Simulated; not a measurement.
# AuMn, PBE: a self-consistent calculation at fixed positions

Program: an electronic-structure code (development build), plane waves with its own PAW datasets. The cell is a known structure type with other elements put in, then strained and with its atoms displaced. It was generated, and needn't be a real material.

## Input

Lengths are in Å, energies in eV and positions fractional. Keys for the starting density, mixing and convergence are left out.

```yaml
crystal:
  lattice:
    - [2.78291, 0.012828, 0.006826]
    - [0.012828, 2.802946, -0.062656]
    - [0.008365, -0.076789, 3.591972]
  atoms:
    - { symbol: Au, position: [0.025912, 0.010271, 0.031674] }
    - { symbol: Mn, position: [0.550734, 0.514672, 0.521567] }
kpoints:
  mp_grid: { grid: [6, 6, 5], shift: [0.5, 0.5, 0.5] }
magnetization:
  spin_polarized: false
scf:
  occupations: { method: fermi_dirac }
  lower_state_search: "off"
hamiltonian:
  pseudopotentials: { kind: paw }
  xc: pbe
basis:
  ecutwfc: 420
```

## Result

- Free energy: -17046.9760 eV per cell, -8523.4880 eV per atom (its zero depends on the PAW datasets)
- Energy extrapolated to zero smearing: -17046.9091 eV per cell
- Valence electrons: 34
- k-points at the start of the run: 90
- Spin: not polarised

Electrons near each atom are the smooth valence density's integral over a sphere (radii in Å: Au 1.40, Mn 1.40). The spheres may overlap, only waves up to 11 Å⁻¹ are summed, and the values aren't ionic charges.

| Atom | Electrons |
|---|---|
| Au 1 | 18.16 |
| Mn 2 | 14.65 |

Long-wave Fourier components of the smooth valence density, as its integral over the cell times exp(-iG·r), in electrons:

| h k l | d, Å | Re | Im |
|---|---|---|---|
| 0 0 1 | 3.589 | 1.74 | -1.10 |
| 0 1 0 | 2.801 | 1.04 | 0.21 |
| 1 0 0 | 2.783 | 1.35 | 1.34 |
| 0 1 -1 | 2.256 | 16.7 | 1.49 |
| 1 0 1 | 2.205 | 15.0 | -6.49 |
| 1 0 -1 | 2.194 | 16.1 | -1.19 |
| 0 1 1 | 2.163 | 15.5 | -3.88 |
| 1 1 0 | 1.983 | 13.5 | -4.51 |
| 1 -1 0 | 1.965 | 13.9 | -2.31 |
| 0 0 2 | 1.795 | 11.7 | -4.01 |
| 1 1 -1 | 1.756 | -0.74 | 1.60 |
| 1 -1 1 | 1.749 | -0.82 | 0.69 |
| 1 1 1 | 1.716 | -0.61 | 1.10 |
| 1 -1 -1 | 1.699 | -1.08 | 1.07 |

This state isn't known to be the ground state.
